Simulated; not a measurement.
# I2O2Br2Pb, a composed functional: a self-consistent calculation at fixed positions

Program: an electronic-structure code (development build), plane waves with its own PAW datasets. The cell is a crystal's, with a point defect. It was generated, and needn't be a real material.

## Input

Lengths are in Å, energies in eV and positions fractional. Keys for the starting density, mixing and convergence are left out.

```yaml
crystal:
  lattice:
    - [4.328802, 0.006279, 0.010516]
    - [0.0056, 3.85351, 0.001843]
    - [0.022463, 0.004415, 9.246855]
  atoms:
    - { symbol: I, position: [0.009629, 0.507173, 0.112605] }
    - { symbol: I, position: [0.50472, 0.995427, 0.881999] }
    - { symbol: O, position: [0.006484, 0.010203, 0.984817] }
    - { symbol: O, position: [0.511849, 0.497732, 0.017443] }
    - { symbol: Br, position: [0.005654, 0.007688, 0.336974] }
    - { symbol: Br, position: [0.493669, 0.503902, 0.666634] }
    - { symbol: Pb, position: [0.480912, 0.513709, 0.363716] }
kpoints:
  mp_grid: { grid: [4, 5, 2], shift: [0.0, 0.0, 0.5] }
magnetization:
  spin_polarized: false
scf:
  occupations: { method: fermi_dirac }
  lower_state_search: "off"
hamiltonian:
  pseudopotentials: { kind: paw }
  xc: { exchange: rpw86, correlation: lda }
basis:
  ecutwfc: 420
```

## Result

- Free energy: -34205.7608 eV per cell, -4886.5373 eV per atom (its zero depends on the PAW datasets)
- Energy extrapolated to zero smearing: -34205.6957 eV per cell
- Valence electrons: 74
- k-points at the start of the run: 20
- Spin: not polarised

Electrons near each atom are the smooth valence density's integral over a sphere (radii in Å: I 1.40, O 0.95, Br 1.40, Pb 1.40). The spheres may overlap, only waves up to 11 Å⁻¹ are summed, and the values aren't ionic charges.

| Atom | Electrons |
|---|---|
| I 1 | 15.12 |
| I 2 | 14.97 |
| O 3 | 5.60 |
| O 4 | 5.62 |
| Br 5 | 6.31 |
| Br 6 | 6.16 |
| Pb 7 | 12.05 |

Long-wave Fourier components of the smooth valence density, as its integral over the cell times exp(-iG·r), in electrons:

| h k l | d, Å | Re | Im |
|---|---|---|---|
| 0 0 1 | 9.247 | 20.4 | -9.27 |
| 0 0 2 | 4.623 | 7.48 | 10.2 |
| 1 0 0 | 4.329 | -9.80 | -1.74 |
| 1 0 1 | 3.928 | 4.80 | -14.3 |
| 1 0 -1 | 3.913 | 7.75 | 15.8 |
| 0 1 0 | 3.853 | -9.34 | 1.19 |
| 0 1 1 | 3.558 | 5.78 | 16.2 |
| 0 1 -1 | 3.556 | 4.83 | -16.5 |
| 1 0 2 | 3.168 | 2.00 | -20.7 |
| 1 0 -2 | 3.152 | 1.81 | 21.3 |
| 0 0 3 | 3.082 | 9.50 | -5.05 |
| 0 1 2 | 2.962 | 0.33 | 19.0 |
| 0 1 -2 | 2.959 | 0.80 | -19.6 |
| 1 1 0 | 2.882 | 1.83 | 0.37 |

This state isn't known to be the ground state.
